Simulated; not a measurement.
# Nb2HgPb, a composed functional: a self-consistent calculation at fixed positions

Program: an electronic-structure code (development build), plane waves with its own PAW datasets. The cell is a known structure type with other elements put in, then strained and with its atoms displaced. It was generated, and needn't be a real material.

## Input

Lengths are in Å, energies in eV and positions fractional. Keys for the starting density, mixing and convergence are left out.

```yaml
crystal:
  lattice:
    - [0.060847, 3.581793, 3.661503]
    - [3.516129, 0.086236, 3.636113]
    - [3.638354, 3.678629, -0.035989]
  atoms:
    - { symbol: Nb, position: [0.493346, 0.46408, 0.536159] }
    - { symbol: Hg, position: [0.739241, 0.786306, 0.669124] }
    - { symbol: Pb, position: [0.018048, 0.033273, 0.899349] }
    - { symbol: Nb, position: [0.325549, 0.251893, 0.228085] }
kpoints:
  mp_grid: { grid: [5, 5, 4], shift: [0.0, 0.5, 0.0] }
magnetization:
  spin_polarized: false
scf:
  occupations: { method: fermi_dirac }
  lower_state_search: "off"
hamiltonian:
  pseudopotentials: { kind: paw }
  xc:
    exchange: { pbe: { weight: 1.0, kappa: 0.678, mu: 0.1269 } }
    correlation: lda
basis:
  ecutwfc: 420
```

## Result

- Free energy: -34656.5811 eV per cell, -8664.1453 eV per atom (its zero depends on the PAW datasets)
- Energy extrapolated to zero smearing: -34656.5023 eV per cell
- Valence electrons: 60
- k-points at the start of the run: 51
- Spin: not polarised

Electrons near each atom are the smooth valence density's integral over a sphere (radii in Å: Nb 1.40, Hg 1.40, Pb 1.40). The spheres may overlap, only waves up to 11 Å⁻¹ are summed, and the values aren't ionic charges.

| Atom | Electrons |
|---|---|
| Nb 1 | 11.20 |
| Hg 2 | 18.72 |
| Pb 3 | 12.17 |
| Nb 4 | 11.24 |

Long-wave Fourier components of the smooth valence density, as its integral over the cell times exp(-iG·r), in electrons:

| h k l | d, Å | Re | Im |
|---|---|---|---|
| 0 0 1 | 4.255 | -7.23 | 12.5 |
| 1 1 1 | 4.200 | 8.76 | -3.39 |
| 1 0 0 | 4.102 | -4.45 | 5.84 |
| 0 1 0 | 4.063 | 4.16 | 1.92 |
| 1 1 0 | 3.666 | -5.06 | 5.58 |
| 1 0 1 | 3.583 | -3.95 | -2.16 |
| 0 1 1 | 3.543 | -5.55 | -1.33 |
| 1 1 2 | 2.587 | 21.7 | 11.0 |
| 1 0 -1 | 2.570 | 24.3 | -10.5 |
| 0 1 -1 | 2.566 | 22.6 | -10.2 |
| 2 1 1 | 2.560 | 25.3 | 1.90 |
| 1 2 1 | 2.526 | 27.0 | 1.38 |
| 1 -1 0 | 2.457 | 25.6 | 0.20 |
| 1 1 -1 | 2.222 | 1.95 | -2.78 |

This state isn't known to be the ground state.
